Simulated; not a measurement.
# Ca2C2O6, PBE: a self-consistent calculation at fixed positions

Program: an electronic-structure code (development build), plane waves with its own PAW datasets. The cell is strained, with displaced atoms. It was generated, and needn't be a real material.

## Input

Lengths are in Å, energies in eV and positions fractional. Keys for the starting density, mixing and convergence are left out.

```yaml
crystal:
  lattice:
    - [2.476014, 4.367009, -0.009996]
    - [-2.454063, 4.354336, -0.02264]
    - [-2.446595, 1.425186, 5.882253]
  atoms:
    - { symbol: Ca, position: [0.990645, 0.002021, 0.990312] }
    - { symbol: Ca, position: [0.51152, 0.990284, 0.502398] }
    - { symbol: C, position: [0.24816, 0.506897, 0.740855] }
    - { symbol: C, position: [0.718468, 0.508356, 0.231514] }
    - { symbol: O, position: [0.527903, 0.238901, 0.752744] }
    - { symbol: O, position: [0.26662, 0.725504, 0.768439] }
    - { symbol: O, position: [0.992039, 0.493714, 0.74307] }
    - { symbol: O, position: [0.48401, 0.762255, 0.242521] }
    - { symbol: O, position: [0.751795, 0.25062, 0.244052] }
    - { symbol: O, position: [0.028244, 0.48224, 0.250056] }
kpoints:
  mp_grid: { grid: [4, 5, 3], shift: [0.0, 0.5, 0.5] }
magnetization:
  spin_polarized: false
scf:
  occupations: { method: fermi_dirac }
  lower_state_search: "off"
hamiltonian:
  pseudopotentials: { kind: paw }
  xc: pbe
basis:
  ecutwfc: 420
```

## Result

- Free energy: -7546.7574 eV per cell, -754.6757 eV per atom (its zero depends on the PAW datasets)
- Energy extrapolated to zero smearing: -7546.7574 eV per cell
- Valence electrons: 64
- k-points at the start of the run: 31
- Spin: not polarised

Electrons near each atom are the smooth valence density's integral over a sphere (radii in Å: Ca 1.40, C 1.06, O 0.95). The spheres may overlap, only waves up to 11 Å⁻¹ are summed, and the values aren't ionic charges.

| Atom | Electrons |
|---|---|
| Ca 1 | 8.54 |
| Ca 2 | 8.47 |
| C 3 | 5.99 |
| C 4 | 6.07 |
| O 5 | 5.94 |
| O 6 | 6.08 |
| O 7 | 5.92 |
| O 8 | 6.04 |
| O 9 | 6.14 |
| O 10 | 5.74 |

Long-wave Fourier components of the smooth valence density, as the integral over the cell of the density times exp(-iG·r), in electrons:

| h k l | d, Å | Re | Im |
|---|---|---|---|
| 0 0 1 | 5.894 | 1.18 | 0.56 |
| 1 1 0 | 4.241 | 1.04 | 0.50 |
| 1 0 0 | 4.180 | -0.84 | 0.60 |
| 0 1 1 | 4.154 | -0.21 | -0.18 |
| 1 1 1 | 3.899 | -0.16 | 0.21 |
| 1 0 -1 | 3.867 | 0.34 | -0.37 |
| 0 1 0 | 3.866 | -1.84 | -0.31 |
| 1 1 -1 | 3.116 | 25.4 | -0.65 |
| 1 0 1 | 3.084 | 21.6 | 0.10 |
| 0 1 2 | 3.063 | 23.7 | 2.38 |
| 0 0 2 | 2.947 | -19.6 | -0.15 |
| 0 1 -1 | 2.738 | 0.31 | 0.36 |
| 1 1 2 | 2.737 | -1.71 | 1.97 |
| 1 0 -2 | 2.731 | -0.72 | 0.18 |

This state isn't known to be the ground state.
